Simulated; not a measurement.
# Ga2H2Ge2Ca2, r2SCAN: a self-consistent calculation at fixed positions

Program: an electronic-structure code (development build), plane waves with its own PAW datasets. The cell is a slab in vacuum. It was generated, and needn't be a real material.

## Input

Lengths are in Å, energies in eV and positions fractional. Keys for the starting density, mixing and convergence are left out.

```yaml
crystal:
  lattice:
    - [4.105917, 0.0, 0.0]
    - [-2.103299, -6.113902, 0.0]
    - [0.0, 0.0, 21.7835188]
  atoms:
    - { symbol: Ga, position: [0.87249, 0.260711, 0.48293254] }
    - { symbol: Ga, position: [0.224072, 0.891855, 0.60979674] }
    - { symbol: H, position: [0.704925, 0.870305, 0.39020326] }
    - { symbol: H, position: [0.007362, 0.509905, 0.52692261] }
    - { symbol: Ge, position: [0.39659, 0.279874, 0.4128306] }
    - { symbol: Ge, position: [0.724776, 0.940489, 0.5488314] }
    - { symbol: Ca, position: [0.176349, 0.780424, 0.44373322] }
    - { symbol: Ca, position: [0.44153, 0.418911, 0.58037703] }
kpoints:
  mp_grid: { grid: [5, 3, 1], shift: [0.0, 0.5, 0.0] }
magnetization:
  spin_polarized: false
scf:
  occupations: { method: gaussian, width: 0.0499 }
  lower_state_search: "off"
hamiltonian:
  pseudopotentials: { kind: paw }
  xc: r2scan
efield:
  axis: 3
  dipole_correction: true
basis:
  ecutwfc: 500
```

## Result

- Free energy: -19861.0785 eV per cell, -2482.6348 eV per atom (its zero depends on the PAW datasets)
- Energy extrapolated to zero smearing: -19861.0735 eV per cell
- Valence electrons: 76
- k-points at the start of the run: 8
- Spin: not polarised

Electrons near each atom are the smooth valence density's integral over a sphere (radii in Å: Ga 1.40, H 0.66, Ge 1.40, Ca 1.40). The spheres may overlap, only waves up to 11 Å⁻¹ are summed, and the values aren't ionic charges.

| Atom | Electrons |
|---|---|
| Ga 1 | 12.20 |
| Ga 2 | 11.94 |
| H 3 | 0.58 |
| H 4 | 0.66 |
| Ge 5 | 12.69 |
| Ge 6 | 13.05 |
| Ca 7 | 8.34 |
| Ca 8 | 8.35 |

Long-wave Fourier components of the smooth valence density, as the integral over the cell of the density times exp(-iG·r), in electrons:

| h k l | d, Å | Re | Im |
|---|---|---|---|
| 0 0 1 | 21.784 | -67.4 | 4.62 |
| 0 0 2 | 10.892 | 45.1 | -6.57 |
| 0 0 3 | 7.261 | -17.7 | 4.89 |
| 0 1 0 | 6.114 | 12.0 | -7.11 |
| 0 1 1 | 5.886 | -18.9 | 13.4 |
| 0 1 -1 | 5.886 | -1.55 | 1.27 |
| 0 0 4 | 5.446 | -5.45 | -0.73 |
| 0 1 2 | 5.331 | 19.8 | -17.4 |
| 0 1 -2 | 5.331 | -8.00 | 2.11 |
| 0 1 3 | 4.677 | -15.1 | 17.3 |
| 0 1 -3 | 4.677 | 12.8 | -2.66 |
| 0 0 5 | 4.357 | 18.6 | -3.56 |
| 0 1 4 | 4.067 | 7.56 | -13.4 |
| 0 1 -4 | 4.067 | -11.6 | 1.41 |

This state isn't known to be the ground state.
